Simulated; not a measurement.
# Al2O2Be2, r2SCAN: a self-consistent calculation at fixed positions

Program: an electronic-structure code (development build), plane waves with its own PAW datasets. The cell is a known structure type with other elements put in, at an estimated volume, with no exact symmetry. It was generated, and needn't be a real material.

## Input

Lengths are in Å, energies in eV and positions fractional. Keys for the starting density, mixing and convergence are left out.

```yaml
crystal:
  lattice:
    - [3.17030815, 0.02125533, 0.01576524]
    - [0.02119658, 3.15470497, 0.02434578]
    - [0.03340441, 0.05172528, 6.84923281]
  atoms:
    - { symbol: Al, position: [0.055139, 0.53743, 0.078808] }
    - { symbol: Al, position: [0.473831, 0.039469, 0.907358] }
    - { symbol: O, position: [0.026243, 0.954665, 0.898278] }
    - { symbol: O, position: [0.507382, 0.484382, 0.057992] }
    - { symbol: Be, position: [0.916791, 0.964895, 0.300034] }
    - { symbol: Be, position: [0.516798, 0.47265, 0.693415] }
kpoints:
  mp_grid: { grid: [6, 6, 3], shift: [0.5, 0.0, 0.0] }
magnetization:
  spin_polarized: false
scf:
  occupations: { method: fermi_dirac }
  lower_state_search: "off"
hamiltonian:
  pseudopotentials: { kind: paw }
  xc: r2scan
basis:
  ecutwfc: 500
```

## Result

- Free energy: -2395.4338 eV per cell, -399.2390 eV per atom (its zero depends on the PAW datasets)
- Energy extrapolated to zero smearing: -2395.3884 eV per cell
- Valence electrons: 22
- k-points at the start of the run: 54
- Spin: not polarised

Electrons near each atom are the smooth valence density's integral over a sphere (radii in Å: Al 1.40, O 0.95, Be 1.31). The spheres may overlap, only waves up to 11 Å⁻¹ are summed, and the values aren't ionic charges.

| Atom | Electrons |
|---|---|
| Al 1 | 5.86 |
| Al 2 | 6.10 |
| O 3 | 6.18 |
| O 4 | 6.22 |
| Be 5 | 1.65 |
| Be 6 | 1.71 |

Long-wave Fourier components of the smooth valence density, as its integral over the cell times exp(-iG·r), in electrons:

| h k l | d, Å | Re | Im |
|---|---|---|---|
| 0 0 1 | 6.848 | 12.5 | 1.48 |
| 0 0 2 | 3.424 | 4.28 | 1.41 |
| 1 0 0 | 3.170 | -0.15 | -0.65 |
| 0 1 0 | 3.154 | -0.14 | 0.83 |
| 1 0 1 | 2.887 | 0.06 | 1.82 |
| 0 1 1 | 2.882 | -1.18 | 4.47 |
| 1 0 -1 | 2.866 | -1.15 | -3.34 |
| 0 1 -1 | 2.849 | -0.17 | -3.24 |
| 0 1 2 | 2.338 | -2.96 | 6.06 |
| 1 0 2 | 2.337 | -1.01 | 5.69 |
| 1 0 -2 | 2.315 | -2.42 | -5.95 |
| 0 1 -2 | 2.303 | -0.62 | -5.72 |
| 0 0 3 | 2.283 | 0.39 | 0.20 |
| 1 1 0 | 2.251 | 7.53 | 0.85 |

This state isn't known to be the ground state.
